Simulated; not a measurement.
# Cl4Be2, PBE: a self-consistent calculation at fixed positions

Program: an electronic-structure code (development build), plane waves with its own PAW datasets. The cell is a known structure type with other elements put in, at an estimated volume. It was generated, and needn't be a real material.

## Input

Lengths are in Å, energies in eV and positions fractional. Keys for the starting density, mixing and convergence are left out.

```yaml
crystal:
  lattice:
    - [0.0, 0.0, 5.374345]
    - [5.399554, 0.0, 0.0]
    - [2.699777, 5.044206, -2.687173]
  atoms:
    - { symbol: Cl, position: [0.11501, 0.09919, 0.23002] }
    - { symbol: Cl, position: [0.88499, 0.90081, 0.76998] }
    - { symbol: Cl, position: [0.38499, 0.32921, 0.76998] }
    - { symbol: Cl, position: [0.61501, 0.67079, 0.23002] }
    - { symbol: Be, position: [0.25, 0.0, 0.0] }
    - { symbol: Be, position: [0.75, 0.0, 0.0] }
kpoints:
  mp_grid: { grid: [4, 4, 4], shift: [0.0, 0.0, 0.0] }
magnetization:
  spin_polarized: false
scf:
  occupations: { method: fermi_dirac }
  lower_state_search: "off"
hamiltonian:
  pseudopotentials: { kind: paw }
  xc: pbe
basis:
  ecutwfc: 420
```

## Result

- Free energy: -4511.8350 eV per cell, -751.9725 eV per atom (its zero depends on the PAW datasets)
- Energy extrapolated to zero smearing: -4511.8350 eV per cell
- Valence electrons: 32
- k-points at the start of the run: 18
- Spin: not polarised

Electrons near each atom are the smooth valence density's integral over a sphere (radii in Å: Cl 1.28, Be 1.31). The spheres may overlap, only waves up to 11 Å⁻¹ are summed, and the values aren't ionic charges.

| Atom | Electrons |
|---|---|
| Cl 1 | 6.25 |
| Cl 2 | 6.25 |
| Cl 3 | 6.25 |
| Cl 4 | 6.25 |
| Be 5 | 2.13 |
| Be 6 | 2.13 |

Long-wave Fourier components of the smooth valence density, as its integral over the cell times exp(-iG·r), in electrons:

| h k l | d, Å | Re | Im |
|---|---|---|---|
| 0 0 1 | 5.044 | 5.08 | 0.00 |
| 0 1 0 | 4.761 | 5.68 | 0.00 |
| 0 1 1 | 4.761 | 5.68 | 0.00 |
| 1 1 1 | 3.040 | -13.8 | 0.00 |
| 1 1 -1 | 3.040 | 13.8 | 0.00 |
| 1 -1 0 | 3.040 | 13.8 | 0.00 |
| 1 -1 -2 | 3.040 | -13.8 | 0.00 |
| 0 1 2 | 2.854 | -0.97 | 0.00 |
| 0 1 -1 | 2.854 | -0.97 | 0.00 |
| 0 2 1 | 2.700 | -9.74 | 0.00 |
| 2 0 -1 | 2.687 | 11.2 | 0.00 |
| 0 0 2 | 2.522 | -9.37 | 0.00 |
| 0 2 0 | 2.380 | -0.76 | 0.00 |
| 0 2 2 | 2.380 | -0.76 | 0.00 |

This state isn't known to be the ground state.
